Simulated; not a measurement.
# Au4Zn2Si2S8, r2SCAN: a self-consistent calculation at fixed positions

Program: an electronic-structure code (development build), plane waves with its own PAW datasets. The cell is a known structure type with other elements put in, at an estimated volume. It was generated, and needn't be a real material.

## Input

Lengths are in Å, energies in eV and positions fractional. Keys for the starting density, mixing and convergence are left out.

```yaml
crystal:
  lattice:
    - [7.668024, 0.0, 0.0]
    - [0.0, 6.598559, 0.0]
    - [0.0, 0.0, 6.329775]
  atoms:
    - { symbol: Au, position: [0.24741, 0.17426, 0.33723] }
    - { symbol: Au, position: [0.25259, 0.82574, 0.83723] }
    - { symbol: Au, position: [0.75259, 0.17426, 0.33723] }
    - { symbol: Au, position: [0.74741, 0.82574, 0.83723] }
    - { symbol: Zn, position: [0.0, 0.34747, 0.84124] }
    - { symbol: Zn, position: [0.5, 0.65253, 0.34124] }
    - { symbol: Si, position: [0.0, 0.6743, 0.3451] }
    - { symbol: Si, position: [0.5, 0.3257, 0.8451] }
    - { symbol: S, position: [0.0, 0.3611, 0.4632] }
    - { symbol: S, position: [0.5, 0.6389, 0.9632] }
    - { symbol: S, position: [0.0, 0.6784, 0.9961] }
    - { symbol: S, position: [0.5, 0.3216, 0.4961] }
    - { symbol: S, position: [0.26269, 0.1724, 0.9589] }
    - { symbol: S, position: [0.23731, 0.8276, 0.4589] }
    - { symbol: S, position: [0.73731, 0.1724, 0.9589] }
    - { symbol: S, position: [0.76269, 0.8276, 0.4589] }
kpoints:
  mp_grid: { grid: [3, 3, 3], shift: [0.5, 0.5, 0.0] }
magnetization:
  spin_polarized: false
scf:
  occupations: { method: fermi_dirac, width: 0.0154 }
  lower_state_search: "off"
hamiltonian:
  pseudopotentials: { kind: paw }
  xc: r2scan
basis:
  ecutwfc: 500
```

## Result

- Free energy: -67835.6225 eV per cell, -4239.7264 eV per atom (its zero depends on the PAW datasets)
- Energy extrapolated to zero smearing: -67835.6225 eV per cell
- Valence electrons: 156
- k-points at the start of the run: 8
- Spin: not polarised

Electrons near each atom are the smooth valence density's integral over a sphere (radii in Å: Au 1.40, Zn 1.40, Si 1.40, S 1.32). The spheres may overlap, only waves up to 11 Å⁻¹ are summed, and the values aren't ionic charges.

| Atom | Electrons |
|---|---|
| Au 1 | 18.06 |
| Au 2 | 18.06 |
| Au 3 | 18.06 |
| Au 4 | 18.06 |
| Zn 5 | 11.21 |
| Zn 6 | 11.21 |
| Si 7 | 3.73 |
| Si 8 | 3.73 |
| S 9 | 5.59 |
| S 10 | 5.59 |
| S 11 | 5.59 |
| S 12 | 5.59 |
| S 13 | 5.56 |
| S 14 | 5.56 |
| S 15 | 5.56 |
| S 16 | 5.56 |

Long-wave Fourier components of the smooth valence density, as its integral over the cell times exp(-iG·r), in electrons:

| h k l | d, Å | Re | Im |
|---|---|---|---|
| 0 1 0 | 6.599 | 14.5 | 0.00 |
| 1 1 0 | 5.002 | 0.00 | -11.0 |
| 1 -1 0 | 5.002 | 0.00 | 11.0 |
| 1 0 1 | 4.881 | 6.79 | 10.2 |
| 1 0 -1 | 4.881 | 6.79 | -10.2 |
| 0 1 1 | 4.568 | -27.2 | 16.8 |
| 0 1 -1 | 4.568 | 27.2 | 16.8 |
| 1 1 1 | 3.924 | -4.39 | -7.33 |
| 1 1 -1 | 3.924 | -4.39 | 7.33 |
| 1 -1 1 | 3.924 | -4.39 | -7.33 |
| 1 -1 -1 | 3.924 | -4.39 | 7.33 |
| 2 0 0 | 3.834 | -33.8 | 0.00 |
| 2 1 0 | 3.315 | -46.7 | 0.00 |
| 2 -1 0 | 3.315 | -46.7 | 0.00 |

This state isn't known to be the ground state.
